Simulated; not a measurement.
# C3H7, a composed functional: a self-consistent calculation at fixed positions

Program: an electronic-structure code (development build), plane waves with its own PAW datasets. The system is an isolated atom, molecule or cluster in a periodic box.

## Input

Lengths are in Å, energies in eV and positions fractional. Keys for the starting density, mixing and convergence are left out.

```yaml
crystal:
  lattice:
    - [12.960414, 0.0, 0.0]
    - [0.0, 11.428775, 0.0]
    - [0.0, 0.0, 11.429578]
  atoms:
    - { symbol: C, position: [0.591357297, 0.540276942, 0.48001437], spin: 0.0 }
    - { symbol: C, position: [0.500483198, 0.460500798, 0.514877428], spin: 0.0 }
    - { symbol: C, position: [0.402770821, 0.503574618, 0.456189683], spin: 1.0 }
    - { symbol: H, position: [0.592506955, 0.551217451, 0.388720154], spin: 0.0 }
    - { symbol: H, position: [0.583051081, 0.626016075, 0.516017851], spin: 0.0 }
    - { symbol: H, position: [0.662150349, 0.499587367, 0.504818067], spin: 0.0 }
    - { symbol: H, position: [0.495033023, 0.468137296, 0.611279846], spin: 0.0 }
    - { symbol: H, position: [0.521194611, 0.373983925, 0.48891618], spin: 0.0 }
    - { symbol: H, position: [0.396144107, 0.594669265, 0.462338765], spin: 0.0 }
    - { symbol: H, position: [0.337849651, 0.461799737, 0.49848111], spin: 0.0 }
kpoints:
  mp_grid: { grid: [1, 1, 1], shift: [0, 0, 0] }
magnetization:
  spin_polarized: true
scf:
  occupations: { method: gaussian, width: 0.0101 }
hamiltonian:
  pseudopotentials: { kind: paw }
  xc: { exchange: pbe, correlation: pbe, exx: { coeff: 0.192 } }
basis:
  ecutwfc: 420
```

## Result

- Free energy: -863.8731 eV per cell, -86.3873 eV per atom (its zero depends on the PAW datasets)
- Valence electrons: 19
- k-points at the start of the run: 1
- Spin: collinear
- Total spin moment of the cell: about 1.0 μB

Electrons near each atom are the smooth valence density's integral over a sphere (radii in Å: C 1.06, H 0.66). The spheres may overlap, only waves up to 11 Å⁻¹ are summed, and the values aren't ionic charges. The spin moments are the program's own, from other spheres that don't overlap.

| Atom | Electrons | Spin moment, μB |
|---|---|---|
| C 1 | 4.72 | 0.00 |
| C 2 | 4.66 | 0.00 |
| C 3 | 4.30 | 0.16 |
| H 4 | 0.93 | 0.00 |
| H 5 | 0.91 | 0.00 |
| H 6 | 0.91 | 0.00 |
| H 7 | 0.86 | 0.02 |
| H 8 | 0.91 | 0.01 |
| H 9 | 0.93 | 0.00 |
| H 10 | 0.89 | 0.00 |

Long-wave Fourier components of the smooth valence density, as its integral over the cell times exp(-iG·r), in electrons:

| h k l | d, Å | Re | Im |
|---|---|---|---|
| 1 0 0 | 12.960 | -15.7 | 0.41 |
| 0 0 1 | 11.430 | -17.7 | -1.41 |
| 0 1 0 | 11.429 | -17.3 | 0.53 |
| 1 0 1 | 8.572 | 14.4 | 0.58 |
| 1 0 -1 | 8.572 | 14.8 | -1.35 |
| 1 1 0 | 8.572 | 13.5 | -0.46 |
| 1 -1 0 | 8.572 | 15.0 | -0.05 |
| 0 1 1 | 8.082 | 16.6 | 0.84 |
| 0 1 -1 | 8.082 | 15.5 | -1.77 |
| 1 1 1 | 6.858 | -12.8 | -0.43 |
| 1 1 -1 | 6.858 | -12.2 | 1.25 |
| 1 -1 1 | 6.858 | -13.3 | -0.87 |
| 1 -1 -1 | 6.858 | -14.6 | 1.00 |
| 2 0 0 | 6.480 | 8.24 | -0.84 |

This state isn't known to be the ground state.
